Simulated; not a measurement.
# Pd4Ce2In2, r2SCAN: a self-consistent calculation at fixed positions

Program: an electronic-structure code (development build), plane waves with its own PAW datasets. The cell is disordered. It was generated, and needn't be a real material.

## Input

Lengths are in Å, energies in eV and positions fractional. Keys for the starting density, mixing and convergence are left out.

```yaml
crystal:
  lattice:
    - [5.239231, 0.5468, -0.968302]
    - [-0.502363, 5.71992, 0.119644]
    - [0.265468, 0.54523, 5.883677]
  atoms:
    - { symbol: Pd, position: [0.67843, 0.33013, 0.477637] }
    - { symbol: Pd, position: [0.95203, 0.989317, 0.075169] }
    - { symbol: Pd, position: [0.158303, 0.355168, 0.421733] }
    - { symbol: Pd, position: [0.904463, 0.91078, 0.512193] }
    - { symbol: Ce, position: [0.987328, 0.504902, 0.881252] }
    - { symbol: Ce, position: [0.41955, 0.079032, 0.850882] }
    - { symbol: In, position: [0.515844, 0.589041, 0.091039] }
    - { symbol: In, position: [0.430278, 0.775934, 0.465564] }
kpoints:
  mp_grid: { grid: [4, 3, 3], shift: [0.5, 0.5, 0.0] }
magnetization:
  spin_polarized: false
scf:
  occupations: { method: methfessel_paxton, width: 0.0139 }
  lower_state_search: standard
hamiltonian:
  pseudopotentials: { kind: paw }
  xc: r2scan
basis:
  ecutwfc: 500
```

## Result

- Free energy: -52348.1062 eV per cell, -6543.5133 eV per atom (its zero depends on the PAW datasets)
- Energy extrapolated to zero smearing: -52348.1061 eV per cell
- Valence electrons: 122
- k-points at the start of the run: 18
- Spin: not polarised

Electrons near each atom are the smooth valence density's integral over a sphere (radii in Å: Pd 1.40, Ce 1.40, In 1.40). The spheres may overlap, only waves up to 11 Å⁻¹ are summed, and the values aren't ionic charges.

| Atom | Electrons |
|---|---|
| Pd 1 | 17.36 |
| Pd 2 | 17.23 |
| Pd 3 | 17.25 |
| Pd 4 | 17.27 |
| Ce 5 | 9.32 |
| Ce 6 | 9.33 |
| In 7 | 11.74 |
| In 8 | 11.58 |

Long-wave Fourier components of the smooth valence density, as its integral over the cell times exp(-iG·r), in electrons:

| h k l | d, Å | Re | Im |
|---|---|---|---|
| 0 0 1 | 5.831 | -21.1 | -10.8 |
| 0 1 0 | 5.707 | 3.33 | -4.25 |
| 1 0 0 | 5.311 | 10.2 | 7.49 |
| 0 1 1 | 4.326 | 5.52 | 12.9 |
| 1 0 -1 | 4.205 | 2.19 | -2.00 |
| 1 1 0 | 3.940 | 15.3 | 3.20 |
| 0 1 -1 | 3.869 | 5.39 | 4.98 |
| 1 -1 0 | 3.838 | 16.9 | 11.0 |
| 1 0 1 | 3.697 | 0.71 | -4.27 |
| 1 -1 -1 | 3.485 | -6.15 | 10.0 |
| 1 1 -1 | 3.294 | 3.12 | 7.98 |
| 1 1 1 | 3.237 | -1.95 | -16.6 |
| 1 -1 1 | 2.984 | 18.5 | -16.8 |
| 0 0 2 | 2.916 | 44.2 | 6.36 |

This state isn't known to be the ground state.
